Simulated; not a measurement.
# Pd3Li3Pb3, r2SCAN: a self-consistent calculation at fixed positions

Program: an electronic-structure code (development build), plane waves with its own PAW datasets. The cell is a known structure type with other elements put in, at an estimated volume. It was generated, and needn't be a real material.

## Input

Lengths are in Å, energies in eV and positions fractional. Keys for the starting density, mixing and convergence are left out.

```yaml
crystal:
  lattice:
    - [7.37825811, 0.0, 0.0]
    - [-3.68912905, 6.38976045, 0.0]
    - [0.0, 0.0, 3.65197977]
  atoms:
    - { symbol: Pd, position: [0.3333, 0.6667, 0.0] }
    - { symbol: Pd, position: [0.6667, 0.3333, 0.0] }
    - { symbol: Li, position: [0.605, 0.0, 0.5] }
    - { symbol: Li, position: [0.395, 0.395, 0.5] }
    - { symbol: Li, position: [0.0, 0.605, 0.5] }
    - { symbol: Pb, position: [0.26, 0.0, 0.0] }
    - { symbol: Pb, position: [0.74, 0.74, 0.0] }
    - { symbol: Pb, position: [0.0, 0.26, 0.0] }
    - { symbol: Pd, position: [0.0, 0.0, 0.5] }
kpoints:
  mp_grid: { grid: [3, 3, 5], shift: [0.0, 0.0, 0.0] }
magnetization:
  spin_polarized: false
scf:
  occupations: { method: fermi_dirac }
  lower_state_search: "off"
hamiltonian:
  pseudopotentials: { kind: paw }
  xc: r2scan
basis:
  ecutwfc: 500
```

## Result

- Free energy: -57337.8358 eV per cell, -6370.8706 eV per atom (its zero depends on the PAW datasets)
- Energy extrapolated to zero smearing: -57337.7840 eV per cell
- Valence electrons: 105
- k-points at the start of the run: 12
- Spin: not polarised

Electrons near each atom are the smooth valence density's integral over a sphere (radii in Å: Pd 1.40, Li 1.40, Pb 1.40). The spheres may overlap, only waves up to 11 Å⁻¹ are summed, and the values aren't ionic charges.

| Atom | Electrons |
|---|---|
| Pd 1 | 17.27 |
| Pd 2 | 17.27 |
| Li 3 | 2.62 |
| Li 4 | 2.62 |
| Li 5 | 2.62 |
| Pb 6 | 12.20 |
| Pb 7 | 12.20 |
| Pb 8 | 12.20 |
| Pd 9 | 17.68 |

Long-wave Fourier components of the smooth valence density, as its integral over the cell times exp(-iG·r), in electrons:

| h k l | d, Å | Re | Im |
|---|---|---|---|
| 0 1 0 | 6.390 | 8.88 | 0.00 |
| 1 0 0 | 6.390 | 8.88 | 0.00 |
| 1 -1 0 | 6.390 | 8.86 | 0.00 |
| 1 1 0 | 3.689 | 27.5 | -14.6 |
| 1 -2 0 | 3.689 | 27.5 | -14.6 |
| 2 -1 0 | 3.689 | 27.5 | 14.6 |
| 0 0 1 | 3.652 | 34.0 | 0.00 |
| 0 2 0 | 3.195 | -5.12 | 0.00 |
| 2 0 0 | 3.195 | -5.12 | 0.00 |
| 2 -2 0 | 3.195 | -5.09 | 0.00 |
| 0 1 1 | 3.171 | -16.4 | 0.00 |
| 0 1 -1 | 3.171 | -16.4 | 0.00 |
| 1 0 1 | 3.171 | -16.4 | 0.00 |
| 1 0 -1 | 3.171 | -16.4 | 0.00 |

This state isn't known to be the ground state.
